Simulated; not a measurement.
# Cd2I4, r2SCAN: a self-consistent calculation at fixed positions

Program: an electronic-structure code (development build), plane waves with its own PAW datasets. The cell is a known structure type with other elements put in, at an estimated volume. It was generated, and needn't be a real material.

## Input

Lengths are in Å, energies in eV and positions fractional. Keys for the starting density, mixing and convergence are left out.

```yaml
crystal:
  lattice:
    - [2.344807, 3.66973, 0.0]
    - [2.344807, -3.66973, 0.0]
    - [0.0, 0.0, -13.813436]
  atoms:
    - { symbol: Cd, position: [0.6586, 0.3414, 0.0039] }
    - { symbol: Cd, position: [0.3414, 0.6586, 0.5039] }
    - { symbol: I, position: [0.9106, 0.0894, 0.1368] }
    - { symbol: I, position: [0.0894, 0.9106, 0.6368] }
    - { symbol: I, position: [0.4069, 0.5931, 0.8711] }
    - { symbol: I, position: [0.5931, 0.4069, 0.3711] }
kpoints:
  mp_grid: { grid: [5, 5, 2], shift: [0.0, 0.0, 0.0] }
magnetization:
  spin_polarized: false
scf:
  occupations: { method: gaussian, width: 0.0101 }
  lower_state_search: "off"
hamiltonian:
  pseudopotentials: { kind: paw }
  xc: r2scan
basis:
  ecutwfc: 500
```

## Result

- Free energy: -46652.0800 eV per cell, -7775.3467 eV per atom (its zero depends on the PAW datasets)
- Energy extrapolated to zero smearing: -46652.0800 eV per cell
- Valence electrons: 108
- k-points at the start of the run: 18
- Spin: not polarised

Electrons near each atom are the smooth valence density's integral over a sphere (radii in Å: Cd 1.40, I 1.40). The spheres may overlap, only waves up to 11 Å⁻¹ are summed, and the values aren't ionic charges.

| Atom | Electrons |
|---|---|
| Cd 1 | 18.67 |
| Cd 2 | 18.67 |
| I 3 | 15.12 |
| I 4 | 15.12 |
| I 5 | 15.12 |
| I 6 | 15.12 |

Long-wave Fourier components of the smooth valence density, as the integral over the cell of the density times exp(-iG·r), in electrons:

| h k l | d, Å | Re | Im |
|---|---|---|---|
| 0 0 2 | 6.907 | 30.4 | -1.48 |
| 0 1 0 | 3.952 | -16.6 | 0.00 |
| 1 0 0 | 3.952 | -16.6 | 0.00 |
| 1 0 1 | 3.799 | 19.9 | 24.8 |
| 1 0 -1 | 3.799 | -19.9 | 24.8 |
| 0 1 1 | 3.799 | -19.9 | -24.8 |
| 0 1 -1 | 3.799 | 19.9 | -24.8 |
| 1 -1 0 | 3.670 | 7.13 | 0.00 |
| 1 -1 1 | 3.547 | -0.20 | 1.37 |
| 1 -1 -1 | 3.547 | 0.20 | 1.37 |
| 0 0 4 | 3.453 | -15.2 | 1.56 |
| 0 1 2 | 3.430 | -17.6 | -36.8 |
| 0 1 -2 | 3.430 | -17.6 | 36.8 |
| 1 0 2 | 3.430 | -17.6 | -36.8 |

This state isn't known to be the ground state.
